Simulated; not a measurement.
# CdCrF6, r2SCAN +U: a self-consistent calculation at fixed positions

Program: an electronic-structure code (development build), plane waves with its own PAW datasets. The cell is strained, with displaced atoms. It was generated, and needn't be a real material.

## Input

Lengths are in Å, energies in eV and positions fractional. Keys for the starting density, mixing and convergence are left out.

```yaml
crystal:
  lattice:
    - [2.602214, 4.535386, 0.026611]
    - [-2.627904, 4.550218, 0.008216]
    - [0.025353, -3.010181, 4.772446]
  atoms:
    - { symbol: Cd, position: [0.485772, 0.506123, 0.487896] }
    - { symbol: Cr, position: [0.99632, 0.004836, 0.000697] }
    - { symbol: F, position: [0.222685, 0.628444, 0.786513] }
    - { symbol: F, position: [0.938074, 0.204573, 0.764372] }
    - { symbol: F, position: [0.63897, 0.919801, 0.788943] }
    - { symbol: F, position: [0.787929, 0.378521, 0.239123] }
    - { symbol: F, position: [0.065369, 0.773215, 0.217396] }
    - { symbol: F, position: [0.384504, 0.082602, 0.234835] }
kpoints:
  mp_grid: { grid: [4, 4, 4], shift: [0.0, 0.0, 0.0] }
magnetization:
  spin_polarized: true
scf:
  occupations: { method: gaussian, width: 0.0353 }
hamiltonian:
  pseudopotentials: { kind: paw }
  xc: r2scan
  hubbard:
    projectors: all-electron-ortho-atomic
    sites: [{ species: Cr, l: d, u_eff: 2.17 }]
basis:
  ecutwfc: 500
```

## Result

- Free energy: -16511.1769 eV per cell, -2063.8971 eV per atom (its zero depends on the PAW datasets)
- Energy extrapolated to zero smearing: -16511.1769 eV per cell
- Valence electrons: 76
- k-points at the start of the run: 36
- Spin: collinear
- Total spin moment of the cell: about 2.0 μB

Electrons near each atom are the smooth valence density's integral over a sphere (radii in Å: Cd 1.40, Cr 1.40, F 0.96). The spheres may overlap, only waves up to 11 Å⁻¹ are summed, and the values aren't ionic charges. The spin moments are the program's own, from other spheres that don't overlap.

| Atom | Electrons | Spin moment, μB |
|---|---|---|
| Cd 1 | 18.46 | 0.00 |
| Cr 2 | 14.19 | 1.74 |
| F 3 | 6.71 | -0.02 |
| F 4 | 6.70 | -0.02 |
| F 5 | 6.72 | 0.00 |
| F 6 | 6.71 | -0.02 |
| F 7 | 6.71 | -0.02 |
| F 8 | 6.71 | -0.01 |

Eigenvalues of the Hubbard occupation matrices (spin up; spin down):

- Cr 2 3d: 0.29 0.33 0.35 0.96 0.96; 0.12 0.12 0.16 0.27 0.27

Long-wave Fourier components of the smooth valence density, as its integral over the cell times exp(-iG·r), in electrons:

| h k l | d, Å | Re | Im |
|---|---|---|---|
| 0 0 1 | 4.784 | 0.71 | -1.54 |
| 0 1 0 | 4.329 | -0.41 | 0.58 |
| 1 0 0 | 4.325 | 0.26 | -0.76 |
| 1 1 -1 | 4.321 | -1.39 | 0.61 |
| 1 1 0 | 3.852 | 27.5 | 1.72 |
| 0 1 -1 | 3.843 | 28.9 | -1.19 |
| 1 0 -1 | 3.808 | 27.5 | -0.50 |
| 1 0 1 | 2.824 | 20.6 | 2.28 |
| 0 1 1 | 2.813 | 20.0 | 2.68 |
| 1 1 -2 | 2.805 | 20.7 | -0.43 |
| 1 2 -1 | 2.627 | 4.74 | -1.63 |
| 1 -1 0 | 2.615 | 7.49 | 2.40 |
| 2 1 -1 | 2.614 | 6.18 | 1.67 |
| 1 1 1 | 2.435 | -6.40 | 1.06 |

This state isn't known to be the ground state.
